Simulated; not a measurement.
# Ga2O4Cu2, r2SCAN +U: a self-consistent calculation at fixed positions

Program: an electronic-structure code (development build), plane waves with its own PAW datasets. The cell matches entry 1537363 of the Crystallography Open Database, at 0.985 times its volume per atom.

## Input

Lengths are in Å, energies in eV and positions fractional. Keys for the starting density, mixing and convergence are left out.

```yaml
crystal:
  lattice:
    - [11.10827795, 2.9142008, 0.0]
    - [10.34374962, 4.27101618, 2.57907164]
    - [11.10827795, 1.35681539, 2.57907164]
  atoms:
    - { symbol: Ga, position: [0.25, 0.25, 0.25] }
    - { symbol: Ga, position: [0.75, 0.75, 0.75] }
    - { symbol: O, position: [0.055, 0.055, 0.055] }
    - { symbol: O, position: [0.555, 0.555, 0.555] }
    - { symbol: O, position: [0.445, 0.445, 0.445] }
    - { symbol: O, position: [0.945, 0.945, 0.945] }
    - { symbol: Cu, position: [0.0, 0.0, 0.0] }
    - { symbol: Cu, position: [0.5, 0.5, 0.5] }
kpoints:
  mp_grid: { grid: [7, 7, 7], shift: [0.0, 0.0, 0.0] }
magnetization:
  spin_polarized: true
scf:
  occupations: { method: fermi_dirac }
hamiltonian:
  pseudopotentials: { kind: paw }
  xc: r2scan
  hubbard:
    projectors: all-electron-ortho-atomic
    sites: [{ species: Cu, l: d, u_eff: 6.59 }]
basis:
  ecutwfc: 500
```

## Result

- Free energy: -23117.4097 eV per cell, -2889.6762 eV per atom (its zero depends on the PAW datasets)
- Energy extrapolated to zero smearing: -23117.4097 eV per cell
- Valence electrons: 88
- k-points at the start of the run: 44
- Spin: collinear, with every site's spin moment under 0.01 μB

Electrons near each atom are the smooth valence density's integral over a sphere (radii in Å: Ga 1.40, O 0.95, Cu 1.40). The spheres may overlap, only waves up to 11 Å⁻¹ are summed, and the values aren't ionic charges.

| Atom | Electrons |
|---|---|
| Ga 1 | 12.87 |
| Ga 2 | 12.87 |
| O 3 | 5.79 |
| O 4 | 5.79 |
| O 5 | 5.79 |
| O 6 | 5.79 |
| Cu 7 | 18.86 |
| Cu 8 | 18.86 |

Long-wave Fourier components of the smooth valence density, as its integral over the cell times exp(-iG·r), in electrons:

| h k l | d, Å | Re | Im |
|---|---|---|---|
| 2 2 2 | 5.676 | 1.41 | 0.00 |
| 4 4 4 | 2.838 | 36.8 | 0.00 |
| 1 1 0 | 2.579 | 23.0 | 0.00 |
| 1 0 1 | 2.579 | 23.0 | 0.00 |
| 0 1 1 | 2.579 | 23.0 | 0.00 |
| 1 1 2 | 2.495 | 45.8 | 0.00 |
| 1 2 1 | 2.495 | 45.8 | 0.00 |
| 2 1 1 | 2.495 | 45.8 | 0.00 |
| 3 3 2 | 2.225 | 27.0 | 0.00 |
| 2 3 3 | 2.225 | 27.0 | 0.00 |
| 3 2 3 | 2.225 | 27.0 | 0.00 |
| 3 3 4 | 2.071 | -2.92 | 0.00 |
| 3 4 3 | 2.071 | -2.92 | 0.00 |
| 4 3 3 | 2.071 | -2.92 | 0.00 |

This state isn't known to be the ground state.
